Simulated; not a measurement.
# Mg2Cd6, a composed functional: a self-consistent calculation at fixed positions

Program: an electronic-structure code (development build), plane waves with its own PAW datasets. The cell is a slab in vacuum. It was generated, and needn't be a real material.

## Input

Lengths are in Å, energies in eV and positions fractional. Keys for the starting density, mixing and convergence are left out.

```yaml
crystal:
  lattice:
    - [6.313154, 0.0, 0.0]
    - [0.015517, 5.106786, 0.0]
    - [0.0, 0.0, 20.57609821]
  atoms:
    - { symbol: Mg, position: [0.498891, 0.243443, 0.45826767] }
    - { symbol: Mg, position: [0.984135, 0.734346, 0.54503374] }
    - { symbol: Cd, position: [0.249119, 0.241663, 0.58591599] }
    - { symbol: Cd, position: [0.7504, 0.746643, 0.41310067] }
    - { symbol: Cd, position: [0.982523, 0.264395, 0.45425386] }
    - { symbol: Cd, position: [0.235163, 0.748814, 0.41339375] }
    - { symbol: Cd, position: [0.744467, 0.231542, 0.58689933] }
    - { symbol: Cd, position: [0.483489, 0.749665, 0.53994948] }
kpoints:
  mp_grid: { grid: [3, 4, 1], shift: [0.0, 0.0, 0.0] }
magnetization:
  spin_polarized: false
scf:
  occupations: { method: cold, width: 0.0192 }
  lower_state_search: "off"
hamiltonian:
  pseudopotentials: { kind: paw }
  xc: { exchange: { b88: 0.81, rpw86: 0.19 }, correlation: lda }
efield:
  axis: 3
  dipole_correction: true
basis:
  ecutwfc: 420
```

## Result

- Free energy: -53878.9694 eV per cell, -6734.8712 eV per atom (its zero depends on the PAW datasets)
- Energy extrapolated to zero smearing: -53878.9690 eV per cell
- Valence electrons: 140
- k-points at the start of the run: 7
- Spin: not polarised

Electrons near each atom are the smooth valence density's integral over a sphere (radii in Å: Mg 1.40, Cd 1.40). The spheres may overlap, only waves up to 11 Å⁻¹ are summed, and the values aren't ionic charges.

| Atom | Electrons |
|---|---|
| Mg 1 | 8.80 |
| Mg 2 | 8.79 |
| Cd 3 | 18.72 |
| Cd 4 | 18.73 |
| Cd 5 | 18.77 |
| Cd 6 | 18.72 |
| Cd 7 | 18.72 |
| Cd 8 | 18.78 |

Long-wave Fourier components of the smooth valence density, as its integral over the cell times exp(-iG·r), in electrons:

| h k l | d, Å | Re | Im |
|---|---|---|---|
| 0 0 1 | 20.576 | -125 | -0.57 |
| 0 0 2 | 10.288 | 84.9 | 0.94 |
| 0 0 3 | 6.859 | -33.2 | -0.97 |
| 1 0 0 | 6.313 | 1.15 | 1.02 |
| 1 0 1 | 6.035 | -0.01 | -6.74 |
| 1 0 -1 | 6.035 | -1.48 | 5.01 |
| 1 0 2 | 5.381 | -1.77 | 11.3 |
| 1 0 -2 | 5.381 | 1.08 | -10.3 |
| 0 0 4 | 5.144 | -15.0 | 0.68 |
| 0 1 0 | 5.107 | 0.32 | 0.17 |
| 0 1 1 | 4.956 | 21.5 | 1.61 |
| 0 1 -1 | 4.956 | -21.6 | -2.06 |
| 1 0 3 | 4.645 | 3.81 | -14.0 |
| 1 0 -3 | 4.645 | -0.21 | 13.9 |

This state isn't known to be the ground state.
